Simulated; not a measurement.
# Cl6K2TiBr, a composed functional +U: a self-consistent calculation at fixed positions

Program: an electronic-structure code (development build), plane waves with its own PAW datasets. The cell is a crystal's, with a point defect. It was generated, and needn't be a real material.

## Input

Lengths are in Å, energies in eV and positions fractional. Keys for the starting density, mixing and convergence are left out.

```yaml
crystal:
  lattice:
    - [-0.02335, 5.100552, 4.805089]
    - [5.076488, -0.122732, 4.904471]
    - [5.012491, 5.135937, -0.058735]
  atoms:
    - { symbol: Cl, position: [0.750912, 0.23149, 0.256483] }
    - { symbol: Cl, position: [0.262262, 0.781062, 0.253368] }
    - { symbol: Cl, position: [0.243979, 0.785553, 0.766201] }
    - { symbol: Cl, position: [0.799933, 0.208532, 0.776766] }
    - { symbol: Cl, position: [0.228332, 0.224571, 0.775083] }
    - { symbol: Cl, position: [0.733323, 0.779446, 0.219462] }
    - { symbol: K, position: [0.26036, 0.279441, 0.271624] }
    - { symbol: K, position: [0.792275, 0.682495, 0.754383] }
    - { symbol: Ti, position: [0.991553, 0.010314, 0.993898] }
    - { symbol: Br, position: [0.548454, 0.493164, 0.389549] }
kpoints:
  mp_grid: { grid: [3, 3, 3], shift: [0.0, 0.5, 0.0] }
magnetization:
  spin_polarized: false
scf:
  occupations: { method: fermi_dirac }
  lower_state_search: "off"
hamiltonian:
  pseudopotentials: { kind: paw }
  xc: { exchange: r2scan, correlation: pbe }
  hubbard:
    projectors: atomic
    sites: [{ species: Ti, l: d, u: 4.88, j: 0.61 }]
basis:
  ecutwfc: 500
```

## Result

- Free energy: -14890.2559 eV per cell, -1489.0256 eV per atom (its zero depends on the PAW datasets)
- Energy extrapolated to zero smearing: -14890.2041 eV per cell
- Valence electrons: 79
- k-points at the start of the run: 14
- Spin: not polarised

Electrons near each atom are the smooth valence density's integral over a sphere (radii in Å: Cl 1.28, K 1.40, Ti 1.40, Br 1.40). The spheres may overlap, only waves up to 11 Å⁻¹ are summed, and the values aren't ionic charges.

| Atom | Electrons |
|---|---|
| Cl 1 | 6.52 |
| Cl 2 | 6.33 |
| Cl 3 | 6.32 |
| Cl 4 | 6.40 |
| Cl 5 | 6.38 |
| Cl 6 | 6.39 |
| K 7 | 7.79 |
| K 8 | 7.79 |
| Ti 9 | 11.23 |
| Br 10 | 6.58 |

Eigenvalues of the Hubbard occupation matrices (for one spin):

- Ti 9 3d: 0.18 0.19 0.21 0.55 0.60

Long-wave Fourier components of the smooth valence density, as its integral over the cell times exp(-iG·r), in electrons:

| h k l | d, Å | Re | Im |
|---|---|---|---|
| 0 1 0 | 5.924 | 6.91 | -1.35 |
| 0 0 1 | 5.826 | 8.30 | -3.05 |
| 1 0 0 | 5.768 | 8.03 | 1.52 |
| 1 1 1 | 5.737 | 10.6 | -2.55 |
| 1 0 1 | 5.177 | 12.4 | 10.3 |
| 0 1 1 | 5.056 | 11.7 | 3.34 |
| 1 1 0 | 4.882 | 11.6 | -4.07 |
| 1 -1 0 | 3.648 | 13.9 | -0.96 |
| 0 1 -1 | 3.609 | 14.1 | -1.42 |
| 1 1 2 | 3.587 | 12.2 | 7.34 |
| 1 2 1 | 3.526 | 12.6 | -0.16 |
| 1 0 -1 | 3.498 | 12.7 | -6.27 |
| 2 1 1 | 3.498 | 14.5 | -1.28 |
| 1 -1 1 | 3.143 | 8.38 | 0.24 |

This state isn't known to be the ground state.
